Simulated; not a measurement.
# Si4Re4La2, r2SCAN with spin-orbit coupling: a self-consistent calculation at fixed positions

Program: an electronic-structure code (development build), plane waves with its own PAW datasets. The cell matches entry 1530561 of the Crystallography Open Database, at 1.032 times its volume per atom.

## Input

Lengths are in Å, energies in eV and positions fractional. Keys for the starting density, mixing and convergence are left out.

```yaml
crystal:
  lattice:
    - [0.0, 4.159231, 0.0]
    - [4.250176, 0.0, 0.0]
    - [2.125088, 2.079615, -10.554704]
  atoms:
    - { symbol: Si, position: [0.606, 0.356, 0.288] }
    - { symbol: Si, position: [0.394, 0.644, 0.712] }
    - { symbol: Re, position: [0.9629, 0.7129, 0.5742] }
    - { symbol: Re, position: [0.0371, 0.2871, 0.4258] }
    - { symbol: Re, position: [0.4619, 0.2119, 0.5762] }
    - { symbol: Re, position: [0.5381, 0.7881, 0.4238] }
    - { symbol: La, position: [0.165, 0.915, 0.17] }
    - { symbol: La, position: [0.835, 0.085, 0.83] }
    - { symbol: Si, position: [0.716, 0.466, 0.068] }
    - { symbol: Si, position: [0.284, 0.534, 0.932] }
kpoints:
  mp_grid: { grid: [5, 4, 2], shift: [0.5, 0.0, 0.5] }
magnetization:
  noncollinear: true
  spin_orbit: true
scf:
  occupations: { method: fermi_dirac }
hamiltonian:
  pseudopotentials: { kind: paw_fr }
  xc: r2scan
basis:
  ecutwfc: 500
```

## Result

- Free energy: -58487.7968 eV per cell, -5848.7797 eV per atom (its zero depends on the PAW datasets)
- Energy extrapolated to zero smearing: -58487.7378 eV per cell
- Valence electrons: 98
- k-points at the start of the run: 20
- Spin: spinor wavefunctions, with every site's spin moment under 0.01 μB

Electrons near each atom are the smooth valence density's integral over a sphere (radii in Å: Si 1.40, Re 1.40, La 1.40). The spheres may overlap, only waves up to 11 Å⁻¹ are summed, and the values aren't ionic charges.

| Atom | Electrons |
|---|---|
| Si 1 | 3.83 |
| Si 2 | 3.83 |
| Re 3 | 13.87 |
| Re 4 | 13.87 |
| Re 5 | 13.87 |
| Re 6 | 13.87 |
| La 7 | 8.24 |
| La 8 | 8.24 |
| Si 9 | 3.48 |
| Si 10 | 3.48 |

Long-wave Fourier components of the smooth valence density, as its integral over the cell times exp(-iG·r), in electrons:

| h k l | d, Å | Re | Im |
|---|---|---|---|
| 0 0 1 | 10.555 | -36.2 | 0.00 |
| 0 0 2 | 5.277 | 19.1 | 0.00 |
| 0 1 0 | 4.167 | 4.28 | 0.00 |
| 0 1 1 | 4.167 | 4.28 | 0.00 |
| 1 0 0 | 4.081 | 2.15 | 0.00 |
| 1 0 1 | 4.081 | -2.15 | 0.00 |
| 0 1 2 | 3.638 | -0.24 | 0.00 |
| 0 1 -1 | 3.638 | -0.24 | 0.00 |
| 1 0 -1 | 3.580 | 6.72 | 0.00 |
| 1 0 2 | 3.580 | -6.72 | 0.00 |
| 0 0 3 | 3.518 | -13.0 | 0.00 |
| 0 1 3 | 2.995 | -7.42 | 0.00 |
| 0 1 -2 | 2.995 | -7.42 | 0.00 |
| 1 0 3 | 2.963 | -4.15 | 0.00 |

This state isn't known to be the ground state.
